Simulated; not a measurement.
# Gd2P2, r2SCAN +U: a self-consistent calculation at fixed positions

Program: an electronic-structure code (development build), plane waves with its own PAW datasets. The cell is a known structure type with other elements put in, at an estimated volume. It was generated, and needn't be a real material.

## Input

Lengths are in Å, energies in eV and positions fractional. Keys for the starting density, mixing and convergence are left out.

```yaml
crystal:
  lattice:
    - [5.70324595, 2.85162297, 2.85162297]
    - [2.85162297, 5.70324595, 2.85162297]
    - [2.85162297, 2.85162297, 5.70324595]
  atoms:
    - { symbol: Gd, position: [0.0, 0.0, 0.0], spin: 7.0 }
    - { symbol: Gd, position: [0.5, 0.5, 0.5], spin: -7.0 }
    - { symbol: P, position: [0.25, 0.25, 0.25] }
    - { symbol: P, position: [0.75, 0.75, 0.75] }
kpoints:
  mp_grid: { grid: [5, 5, 5], shift: [0.0, 0.0, 0.0] }
magnetization:
  spin_polarized: true
scf:
  occupations: { method: fermi_dirac }
hamiltonian:
  pseudopotentials: { kind: paw }
  xc: r2scan
  hubbard:
    projectors: all-electron-ortho-atomic
    sites: [{ species: Gd, l: f, u_eff: 3.34 }]
basis:
  ecutwfc: 500
```

## Result

- Free energy: -20217.7496 eV per cell, -5054.4374 eV per atom (its zero depends on the PAW datasets)
- Energy extrapolated to zero smearing: -20217.7421 eV per cell
- Valence electrons: 46
- k-points at the start of the run: 19
- Spin: collinear
- Total spin moment of the cell: about 0.0 μB

Electrons near each atom are the smooth valence density's integral over a sphere (radii in Å: Gd 1.40, P 1.39). The spheres may overlap, only waves up to 11 Å⁻¹ are summed, and the values aren't ionic charges. The spin moments are the program's own, from other spheres that don't overlap.

| Atom | Electrons | Spin moment, μB |
|---|---|---|
| Gd 1 | 15.68 | 7.05 |
| Gd 2 | 15.68 | -7.05 |
| P 3 | 4.69 | 0.00 |
| P 4 | 4.69 | 0.00 |

Long-wave Fourier components of the smooth valence density, as its integral over the cell times exp(-iG·r), in electrons:

| h k l | d, Å | Re | Im |
|---|---|---|---|
| 0 1 1 | 3.293 | 17.8 | 0.00 |
| 1 0 1 | 3.293 | 17.8 | 0.00 |
| 1 1 0 | 3.293 | 17.8 | 0.00 |
| 2 2 2 | 3.293 | 17.9 | 0.00 |
| 1 1 2 | 2.852 | 23.1 | 0.00 |
| 1 2 1 | 2.852 | 23.1 | 0.00 |
| 2 1 1 | 2.852 | 23.1 | 0.00 |
| 0 1 -1 | 2.016 | 13.7 | 0.00 |
| 1 0 -1 | 2.016 | 13.7 | 0.00 |
| 1 -1 0 | 2.016 | 13.7 | 0.00 |
| 2 3 3 | 2.016 | 13.7 | 0.00 |
| 3 2 3 | 2.016 | 13.7 | 0.00 |
| 3 3 2 | 2.016 | 13.7 | 0.00 |
| 0 0 2 | 1.720 | 10.1 | 0.00 |

This state isn't known to be the ground state.
